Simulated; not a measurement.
# Os2Si2La, a composed functional: a self-consistent calculation at fixed positions

Program: an electronic-structure code (development build), plane waves with its own PAW datasets. The cell is strained, with displaced atoms. It was generated, and needn't be a real material.

## Input

Lengths are in Å, energies in eV and positions fractional. Keys for the starting density, mixing and convergence are left out.

```yaml
crystal:
  lattice:
    - [-0.062951, 4.240801, -0.092668]
    - [4.202827, -0.062951, 0.040234]
    - [2.021743, 2.199929, -5.173434]
  atoms:
    - { symbol: Os, position: [0.72835, 0.251824, 0.540616] }
    - { symbol: Os, position: [0.169596, 0.781174, 0.558614] }
    - { symbol: Si, position: [0.336292, 0.402693, 0.222167] }
    - { symbol: Si, position: [0.582511, 0.593563, 0.801184] }
    - { symbol: La, position: [0.998505, 0.991298, 0.026087] }
kpoints:
  mp_grid: { grid: [5, 5, 4], shift: [0.0, 0.5, 0.5] }
magnetization:
  spin_polarized: false
scf:
  occupations: { method: fermi_dirac, width: 0.0178 }
  lower_state_search: "off"
hamiltonian:
  pseudopotentials: { kind: paw }
  xc: { exchange: b88, correlation: lda }
basis:
  ecutwfc: 420
```

## Result

- Free energy: -30669.1055 eV per cell, -6133.8211 eV per atom (its zero depends on the PAW datasets)
- Energy extrapolated to zero smearing: -30669.1032 eV per cell
- Valence electrons: 51
- k-points at the start of the run: 50
- Spin: not polarised

Electrons near each atom are the smooth valence density's integral over a sphere (radii in Å: Os 1.40, Si 1.40, La 1.40). The spheres may overlap, only waves up to 11 Å⁻¹ are summed, and the values aren't ionic charges.

| Atom | Electrons |
|---|---|
| Os 1 | 14.92 |
| Os 2 | 14.91 |
| Si 3 | 3.76 |
| Si 4 | 4.17 |
| La 5 | 8.34 |

Long-wave Fourier components of the smooth valence density, as its integral over the cell times exp(-iG·r), in electrons:

| h k l | d, Å | Re | Im |
|---|---|---|---|
| 0 0 1 | 5.143 | -16.2 | 6.74 |
| 1 0 1 | 3.978 | -0.38 | -1.59 |
| 0 1 0 | 3.914 | 4.72 | 0.07 |
| 0 1 1 | 3.865 | -0.16 | 0.91 |
| 1 0 0 | 3.859 | 7.13 | 0.67 |
| 1 -1 0 | 3.027 | -9.83 | -7.01 |
| 1 1 1 | 2.940 | -11.9 | 1.77 |
| 1 0 2 | 2.723 | 4.77 | -1.37 |
| 0 1 -1 | 2.680 | 3.13 | 0.64 |
| 1 -1 1 | 2.660 | 19.3 | 1.22 |
| 0 1 2 | 2.633 | 6.04 | -3.09 |
| 1 0 -1 | 2.611 | 0.64 | -1.51 |
| 1 1 2 | 2.572 | 17.3 | -6.76 |
| 0 0 2 | 2.571 | 13.7 | -9.58 |

This state isn't known to be the ground state.
